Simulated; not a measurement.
# Sn4Cu4La2, a composed functional: a self-consistent calculation at fixed positions

Program: an electronic-structure code (development build), plane waves with its own PAW datasets. The cell is strained, with displaced atoms. It was generated, and needn't be a real material.

## Input

Lengths are in Å, energies in eV and positions fractional. Keys for the starting density, mixing and convergence are left out.

```yaml
crystal:
  lattice:
    - [4.543533, -0.018669, -0.01534]
    - [-0.018669, 4.453788, -0.036388]
    - [-0.036113, -0.085664, 10.519144]
  atoms:
    - { symbol: Sn, position: [0.998172, 0.494275, 0.883633] }
    - { symbol: Sn, position: [0.504071, 0.008863, 0.121438] }
    - { symbol: Cu, position: [0.000391, 0.496529, 0.625549] }
    - { symbol: Cu, position: [0.499324, 0.015086, 0.370569] }
    - { symbol: La, position: [0.001923, 0.507055, 0.240719] }
    - { symbol: La, position: [0.495228, 0.996289, 0.763986] }
    - { symbol: Sn, position: [0.010597, 0.005935, 0.495736] }
    - { symbol: Sn, position: [0.491229, 0.483137, 0.500331] }
    - { symbol: Cu, position: [0.991321, 0.999334, 0.004582] }
    - { symbol: Cu, position: [0.497516, 0.503843, 0.99934] }
kpoints:
  mp_grid: { grid: [4, 4, 2], shift: [0.0, 0.5, 0.0] }
magnetization:
  spin_polarized: false
scf:
  occupations: { method: methfessel_paxton, width: 0.2226 }
  lower_state_search: "off"
hamiltonian:
  pseudopotentials: { kind: paw }
  xc: { exchange: { rpw86: 0.77, slater: 0.23 }, correlation: pbesol }
basis:
  ecutwfc: 420
```

## Result

- Free energy: -63120.7319 eV per cell, -6312.0732 eV per atom (its zero depends on the PAW datasets)
- Energy extrapolated to zero smearing: -63120.7348 eV per cell
- Valence electrons: 154
- k-points at the start of the run: 16
- Spin: not polarised

Electrons near each atom are the smooth valence density's integral over a sphere (radii in Å: Sn 1.40, Cu 1.40, La 1.40). The spheres may overlap, only waves up to 11 Å⁻¹ are summed, and the values aren't ionic charges.

| Atom | Electrons |
|---|---|
| Sn 1 | 12.52 |
| Sn 2 | 12.53 |
| Cu 3 | 18.67 |
| Cu 4 | 18.74 |
| La 5 | 8.13 |
| La 6 | 8.13 |
| Sn 7 | 12.46 |
| Sn 8 | 12.46 |
| Cu 9 | 18.70 |
| Cu 10 | 18.70 |

Long-wave Fourier components of the smooth valence density, as its integral over the cell times exp(-iG·r), in electrons:

| h k l | d, Å | Re | Im |
|---|---|---|---|
| 0 0 1 | 10.518 | 5.70 | -1.43 |
| 0 0 2 | 5.259 | 43.0 | 0.08 |
| 1 0 0 | 4.543 | -0.02 | -0.65 |
| 0 1 0 | 4.453 | -0.03 | -3.53 |
| 1 0 -1 | 4.181 | -0.47 | -22.2 |
| 1 0 1 | 4.160 | -0.07 | 26.7 |
| 0 1 -1 | 4.125 | 1.14 | 28.6 |
| 0 1 1 | 4.077 | -0.66 | -23.5 |
| 0 0 3 | 3.506 | 21.9 | -0.33 |
| 1 0 -2 | 3.450 | 0.96 | 14.3 |
| 1 0 2 | 3.426 | 1.47 | -14.9 |
| 0 1 -2 | 3.426 | -2.23 | -14.7 |
| 0 1 2 | 3.371 | -0.30 | 12.4 |
| 1 -1 0 | 3.194 | -8.56 | -0.68 |

This state isn't known to be the ground state.
